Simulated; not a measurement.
# B3BiO6, BLYP: a self-consistent calculation at fixed positions

Program: an electronic-structure code (development build), plane waves with its own PAW datasets. The cell is a slab in vacuum. It was generated, and needn't be a real material.

## Input

Lengths are in Å, energies in eV and positions fractional. Keys for the starting density, mixing and convergence are left out.

```yaml
crystal:
  lattice:
    - [7.152541, 0.0, 0.0]
    - [1.646981, 6.089038, 0.0]
    - [0.0, 0.0, 12.890487]
  atoms:
    - { symbol: B, position: [0.719594, 0.515656, 0.160548] }
    - { symbol: B, position: [0.463702, 0.29878, 0.098686] }
    - { symbol: B, position: [0.955032, 0.673637, 0.092356] }
    - { symbol: Bi, position: [0.205872, 0.013395, 0.071996] }
    - { symbol: O, position: [0.575637, 0.430682, 0.086062] }
    - { symbol: O, position: [0.838613, 0.525559, 0.093018] }
    - { symbol: O, position: [0.498705, 0.120079, 0.147332] }
    - { symbol: O, position: [0.914422, 0.87944, 0.154634] }
    - { symbol: O, position: [0.120986, 0.674914, 0.028652] }
    - { symbol: O, position: [0.311878, 0.320274, 0.025145] }
kpoints:
  mp_grid: { grid: [3, 3, 1], shift: [0.5, 0.5, 0.0] }
magnetization:
  spin_polarized: false
scf:
  occupations: { method: fermi_dirac, width: 0.085 }
  lower_state_search: "off"
hamiltonian:
  pseudopotentials: { kind: paw }
  xc: blyp
basis:
  ecutwfc: 420
```

## Result

- Free energy: -16306.1271 eV per cell, -1630.6127 eV per atom (its zero depends on the PAW datasets)
- Energy extrapolated to zero smearing: -16306.0411 eV per cell
- Valence electrons: 60
- k-points at the start of the run: 5
- Spin: not polarised

Electrons near each atom are the smooth valence density's integral over a sphere (radii in Å: B 1.15, Bi 1.40, O 0.95). The spheres may overlap, only waves up to 11 Å⁻¹ are summed, and the values aren't ionic charges.

| Atom | Electrons |
|---|---|
| B 1 | 4.14 |
| B 2 | 6.04 |
| B 3 | 4.48 |
| Bi 4 | 12.44 |
| O 5 | 5.90 |
| O 6 | 6.11 |
| O 7 | 5.84 |
| O 8 | 5.58 |
| O 9 | 5.64 |
| O 10 | 5.68 |

Long-wave Fourier components of the smooth valence density, as the integral over the cell of the density times exp(-iG·r), in electrons:

| h k l | d, Å | Re | Im |
|---|---|---|---|
| 0 0 1 | 12.890 | 47.5 | -29.7 |
| 1 0 0 | 6.904 | 1.95 | -8.55 |
| 0 0 2 | 6.445 | 20.3 | -41.0 |
| 0 1 0 | 6.089 | 0.79 | -2.51 |
| 1 0 1 | 6.086 | 3.88 | -10.4 |
| 1 0 -1 | 6.086 | 0.41 | -10.6 |
| 0 1 1 | 5.506 | -1.94 | -5.23 |
| 0 1 -1 | 5.506 | -0.17 | 0.44 |
| 1 1 0 | 5.305 | -1.68 | 4.85 |
| 1 1 1 | 4.906 | 1.22 | 3.95 |
| 1 1 -1 | 4.906 | -3.13 | 1.94 |
| 1 0 2 | 4.712 | 2.12 | -13.8 |
| 1 0 -2 | 4.712 | 2.91 | -13.5 |
| 0 1 2 | 4.426 | -6.49 | -4.11 |

This state isn't known to be the ground state.
